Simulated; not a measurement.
# Ga, PBE: a self-consistent calculation at fixed positions

Program: an electronic-structure code (development build), plane waves with its own PAW datasets. The system is an isolated atom, molecule or cluster in a periodic box.

## Input

Lengths are in Å, energies in eV and positions fractional. Keys for the starting density, mixing and convergence are left out.

```yaml
crystal:
  lattice:
    - [10.856146, 0.0, 0.0]
    - [0.0, 10.32226, 0.0]
    - [0.0, 0.0, 10.189323]
  atoms:
    - { symbol: Ga, position: [0.5, 0.5, 0.5], spin: 1.0 }
kpoints:
  mp_grid: { grid: [1, 1, 1], shift: [0.0, 0.0, 0.0] }
magnetization:
  spin_polarized: true
scf:
  occupations: { method: fermi_dirac }
hamiltonian:
  pseudopotentials: { kind: paw }
  xc: pbe
basis:
  ecutwfc: 420
```

## Result

- Free energy: -3780.4867 eV per cell, -3780.4867 eV per atom (its zero depends on the PAW datasets)
- Energy extrapolated to zero smearing: -3780.3910 eV per cell
- Valence electrons: 13
- k-points at the start of the run: 1
- Spin: collinear
- Total spin moment of the cell: about 1.0 μB

Electrons near each atom are the smooth valence density's integral over a sphere (radii in Å: Ga 1.40). The spheres may overlap, only waves up to 11 Å⁻¹ are summed, and the values aren't ionic charges. The spin moments are the program's own, from other spheres that don't overlap.

| Atom | Electrons | Spin moment, μB |
|---|---|---|
| Ga 1 | 11.49 | 0.99 |

Long-wave Fourier components of the smooth valence density, as its integral over the cell times exp(-iG·r), in electrons:

| h k l | d, Å | Re | Im |
|---|---|---|---|
| 1 0 0 | 10.856 | -12.5 | 0.00 |
| 0 1 0 | 10.322 | -12.4 | 0.00 |
| 0 0 1 | 10.189 | -12.4 | 0.00 |
| 1 1 0 | 7.481 | 12.0 | 0.00 |
| 1 -1 0 | 7.481 | 12.0 | 0.00 |
| 1 0 1 | 7.429 | 12.0 | 0.00 |
| 1 0 -1 | 7.429 | 12.0 | 0.00 |
| 0 1 1 | 7.252 | 11.9 | 0.00 |
| 0 1 -1 | 7.252 | 11.9 | 0.00 |
| 1 1 1 | 6.030 | -11.5 | 0.00 |
| 1 1 -1 | 6.030 | -11.5 | 0.00 |
| 1 -1 1 | 6.030 | -11.5 | 0.00 |
| 1 -1 -1 | 6.030 | -11.5 | 0.00 |
| 2 0 0 | 5.428 | 11.3 | 0.00 |

This state isn't known to be the ground state.
